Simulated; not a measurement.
# TlCa, ωPBEh: a self-consistent calculation at fixed positions

Program: an electronic-structure code (development build), plane waves with its own PAW datasets. The cell is a known structure type with other elements put in, at an estimated volume. It was generated, and needn't be a real material.

## Input

Lengths are in Å, energies in eV and positions fractional. Keys for the starting density, mixing and convergence are left out.

```yaml
crystal:
  lattice:
    - [3.691021, 0.0, 0.0]
    - [0.0, 3.691021, 0.0]
    - [0.0, 0.0, 3.691021]
  atoms:
    - { symbol: Tl, position: [0.0, 0.0, 0.0] }
    - { symbol: Ca, position: [0.5, 0.5, 0.5] }
kpoints:
  mp_grid: { grid: [3, 3, 3], shift: [0, 0, 0] }
magnetization:
  spin_polarized: false
scf:
  occupations: { method: fermi_dirac, width: 0.0538 }
hamiltonian:
  pseudopotentials: { kind: paw }
  xc: wpbeh
basis:
  ecutwfc: 420
```

## Result

The hybrid ran on the mesh above. Its free energy and density were then corrected to a 5×5×5 mesh, by adding the change that a PBE run showed between the two meshes.

- Free energy: -13254.8253 eV per cell, -6627.4126 eV per atom (its zero depends on the PAW datasets)
- Valence electrons: 23
- k-points at the start of the run: 4
- Spin: not polarised

Electrons near each atom are the smooth valence density's integral over a sphere (radii in Å: Tl 1.40, Ca 1.40). The spheres may overlap, only waves up to 11 Å⁻¹ are summed, and the values aren't ionic charges.

| Atom | Electrons |
|---|---|
| Tl 1 | 11.42 |
| Ca 2 | 8.49 |

Long-wave Fourier components of the smooth valence density, as its integral over the cell times exp(-iG·r), in electrons:

| h k l | d, Å | Re | Im |
|---|---|---|---|
| 0 0 1 | 3.691 | 1.92 | 0.00 |
| 0 1 0 | 3.691 | 1.92 | 0.00 |
| 1 0 0 | 3.691 | 1.92 | 0.00 |
| 0 1 1 | 2.610 | 10.7 | 0.00 |
| 0 1 -1 | 2.610 | 10.7 | 0.00 |
| 1 0 1 | 2.610 | 10.7 | 0.00 |
| 1 0 -1 | 2.610 | 10.7 | 0.00 |
| 1 1 0 | 2.610 | 10.7 | 0.00 |
| 1 -1 0 | 2.610 | 10.7 | 0.00 |
| 1 1 1 | 2.131 | 0.22 | 0.00 |
| 1 1 -1 | 2.131 | 0.22 | 0.00 |
| 1 -1 1 | 2.131 | 0.22 | 0.00 |
| 1 -1 -1 | 2.131 | 0.22 | 0.00 |
| 0 0 2 | 1.845 | 6.38 | 0.00 |

This state isn't known to be the ground state.
